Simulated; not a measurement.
# LuPt, PBE: a self-consistent calculation at fixed positions

Program: an electronic-structure code (development build), plane waves with its own PAW datasets. The cell is a known structure type with other elements put in, at an estimated volume. It was generated, and needn't be a real material.

## Input

Lengths are in Å, energies in eV and positions fractional. Keys for the starting density, mixing and convergence are left out.

```yaml
crystal:
  lattice:
    - [3.472346, 0.0, 0.0]
    - [0.0, 3.472346, 0.0]
    - [0.0, 0.0, 3.472346]
  atoms:
    - { symbol: Lu, position: [0.0, 0.0, 0.0] }
    - { symbol: Pt, position: [0.5, 0.5, 0.5] }
kpoints:
  mp_grid: { grid: [5, 5, 5], shift: [0.0, 0.0, 0.0] }
magnetization:
  spin_polarized: false
scf:
  occupations: { method: fermi_dirac, width: 0.0105 }
  lower_state_search: "off"
hamiltonian:
  pseudopotentials: { kind: paw }
  xc: pbe
basis:
  ecutwfc: 420
```

## Result

- Free energy: -27257.7758 eV per cell, -13628.8879 eV per atom (its zero depends on the PAW datasets)
- Energy extrapolated to zero smearing: -27257.7746 eV per cell
- Valence electrons: 43
- k-points at the start of the run: 10
- Spin: not polarised

Electrons near each atom are the smooth valence density's integral over a sphere (radii in Å: Lu 1.40, Pt 1.40). The spheres may overlap, only waves up to 11 Å⁻¹ are summed, and the values aren't ionic charges.

| Atom | Electrons |
|---|---|
| Lu 1 | 22.88 |
| Pt 2 | 16.95 |

Long-wave Fourier components of the smooth valence density, as the integral over the cell of the density times exp(-iG·r), in electrons:

| h k l | d, Å | Re | Im |
|---|---|---|---|
| 0 0 1 | 3.472 | 6.24 | 0.00 |
| 0 1 0 | 3.472 | 6.24 | 0.00 |
| 1 0 0 | 3.472 | 6.24 | 0.00 |
| 0 1 1 | 2.455 | 23.7 | 0.00 |
| 0 1 -1 | 2.455 | 23.7 | 0.00 |
| 1 0 1 | 2.455 | 23.7 | 0.00 |
| 1 0 -1 | 2.455 | 23.7 | 0.00 |
| 1 1 0 | 2.455 | 23.7 | 0.00 |
| 1 -1 0 | 2.455 | 23.7 | 0.00 |
| 1 1 1 | 2.005 | 6.30 | 0.00 |
| 1 1 -1 | 2.005 | 6.30 | 0.00 |
| 1 -1 1 | 2.005 | 6.30 | 0.00 |
| 1 -1 -1 | 2.005 | 6.30 | 0.00 |
| 0 0 2 | 1.736 | 15.4 | 0.00 |

This state isn't known to be the ground state.
